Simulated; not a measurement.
# Sr2TiS4, PBE with spin-orbit coupling: a self-consistent calculation at fixed positions

Program: an electronic-structure code (development build), plane waves with its own PAW datasets. The cell is a known structure type with other elements put in, at an estimated volume. It was generated, and needn't be a real material.

## Input

Lengths are in Å, energies in eV and positions fractional. Keys for the starting density, mixing and convergence are left out.

```yaml
crystal:
  lattice:
    - [0.0, 4.39915016, 0.0]
    - [4.39915016, 0.0, 0.0]
    - [2.19957458, 2.19957458, -7.13559334]
  atoms:
    - { symbol: Sr, position: [0.355, 0.355, 0.29] }
    - { symbol: Sr, position: [0.645, 0.645, 0.71] }
    - { symbol: Ti, position: [0.0, 0.0, 0.0], spin: 1, spin_axis: [0.28257, 0.28257, -0.91668] }
    - { symbol: S, position: [0.5, 0.0, 0.0] }
    - { symbol: S, position: [0.0, 0.5, 0.0] }
    - { symbol: S, position: [0.152, 0.152, 0.696] }
    - { symbol: S, position: [0.848, 0.848, 0.304] }
kpoints:
  mp_grid: { grid: [4, 4, 3], shift: [0.0, 0.0, 0.5] }
magnetization:
  noncollinear: true
  spin_orbit: true
scf:
  occupations: { method: fermi_dirac }
hamiltonian:
  pseudopotentials: { kind: paw_fr }
  xc: pbe
basis:
  ecutwfc: 420
```

## Result

- Free energy: -13207.3620 eV per cell, -1886.7660 eV per atom (its zero depends on the PAW datasets)
- Energy extrapolated to zero smearing: -13207.3517 eV per cell
- Valence electrons: 56
- k-points at the start of the run: 17
- Spin: spinor wavefunctions, with every site's spin moment under 0.01 μB

Electrons near each atom are the smooth valence density's integral over a sphere (radii in Å: Sr 1.40, Ti 1.40, S 1.32). The spheres may overlap, only waves up to 11 Å⁻¹ are summed, and the values aren't ionic charges.

| Atom | Electrons |
|---|---|
| Sr 1 | 8.07 |
| Sr 2 | 8.07 |
| Ti 3 | 12.23 |
| S 4 | 5.72 |
| S 5 | 5.72 |
| S 6 | 5.55 |
| S 7 | 5.55 |

Long-wave Fourier components of the smooth valence density, as its integral over the cell times exp(-iG·r), in electrons:

| h k l | d, Å | Re | Im |
|---|---|---|---|
| 0 0 1 | 7.136 | 13.6 | 0.00 |
| 0 1 0 | 4.204 | 5.90 | 0.00 |
| 1 0 0 | 4.204 | 5.90 | 0.00 |
| 0 1 1 | 4.204 | 5.90 | 0.00 |
| 1 0 1 | 4.204 | 5.90 | 0.00 |
| 0 0 2 | 3.568 | -0.03 | 0.00 |
| 0 1 -1 | 3.230 | 11.1 | 0.00 |
| 1 0 -1 | 3.230 | 11.1 | 0.00 |
| 0 1 2 | 3.230 | 11.1 | 0.00 |
| 1 0 2 | 3.230 | 11.1 | 0.00 |
| 1 -1 0 | 3.111 | 17.2 | 0.00 |
| 1 1 1 | 3.111 | 17.2 | 0.00 |
| 1 1 0 | 2.852 | -1.78 | 0.00 |
| 1 -1 1 | 2.852 | -1.77 | 0.00 |

This state isn't known to be the ground state.
